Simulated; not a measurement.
# CsClO4, PBE: a self-consistent calculation at fixed positions

Program: an electronic-structure code (development build), plane waves with its own PAW datasets. The cell is a known structure type with other elements put in, then strained and with its atoms displaced. It was generated, and needn't be a real material.

## Input

Lengths are in Å, energies in eV and positions fractional. Keys for the starting density, mixing and convergence are left out.

```yaml
crystal:
  lattice:
    - [0.019527, 3.873506, 3.898638]
    - [3.918361, -0.007616, 3.925781]
    - [3.909817, 3.892105, 0.000928]
  atoms:
    - { symbol: Cs, position: [0.492129, 0.494286, 0.50023] }
    - { symbol: Cl, position: [0.993376, 0.006136, 0.988376] }
    - { symbol: O, position: [0.127452, 0.123489, 0.120736] }
    - { symbol: O, position: [0.635565, 0.113524, 0.133743] }
    - { symbol: O, position: [0.116149, 0.130763, 0.623605] }
    - { symbol: O, position: [0.135538, 0.62333, 0.136535] }
kpoints:
  mp_grid: { grid: [4, 4, 4], shift: [0.0, 0.5, 0.5] }
magnetization:
  spin_polarized: false
scf:
  occupations: { method: gaussian, width: 0.0146 }
  lower_state_search: "off"
hamiltonian:
  pseudopotentials: { kind: paw }
  xc: pbe
total_charge: -1
basis:
  ecutwfc: 420
```

## Result

- Free energy: -9006.5814 eV per cell, -1501.0969 eV per atom (its zero depends on the PAW datasets)
- Energy extrapolated to zero smearing: -9006.5812 eV per cell
- Valence electrons: 41
- k-points at the start of the run: 32
- Spin: not polarised

Electrons near each atom are the smooth valence density's integral over a sphere (radii in Å: Cs 1.40, Cl 1.28, O 0.95). The spheres may overlap, only waves up to 11 Å⁻¹ are summed, and the values aren't ionic charges.

| Atom | Electrons |
|---|---|
| Cs 1 | 6.75 |
| Cl 2 | 7.78 |
| O 3 | 5.58 |
| O 4 | 5.69 |
| O 5 | 5.65 |
| O 6 | 5.58 |

Long-wave Fourier components of the smooth valence density, as its integral over the cell times exp(-iG·r), in electrons:

| h k l | d, Å | Re | Im |
|---|---|---|---|
| 0 1 0 | 4.521 | 7.03 | -7.84 |
| 1 1 1 | 4.509 | 7.54 | 6.85 |
| 0 0 1 | 4.508 | 6.55 | -7.72 |
| 1 0 0 | 4.479 | 7.15 | -7.60 |
| 1 1 0 | 3.912 | 9.14 | 0.39 |
| 0 1 1 | 3.904 | 9.54 | 0.31 |
| 1 0 1 | 3.886 | 8.38 | 0.59 |
| 1 2 1 | 2.773 | 5.11 | 0.85 |
| 0 1 -1 | 2.766 | 5.03 | 0.07 |
| 1 1 2 | 2.758 | 4.91 | -0.99 |
| 1 0 -1 | 2.753 | 5.02 | -0.28 |
| 1 -1 0 | 2.751 | 5.04 | 1.42 |
| 2 1 1 | 2.748 | 4.90 | 0.66 |
| 1 2 0 | 2.365 | -5.01 | -5.11 |

This state isn't known to be the ground state.
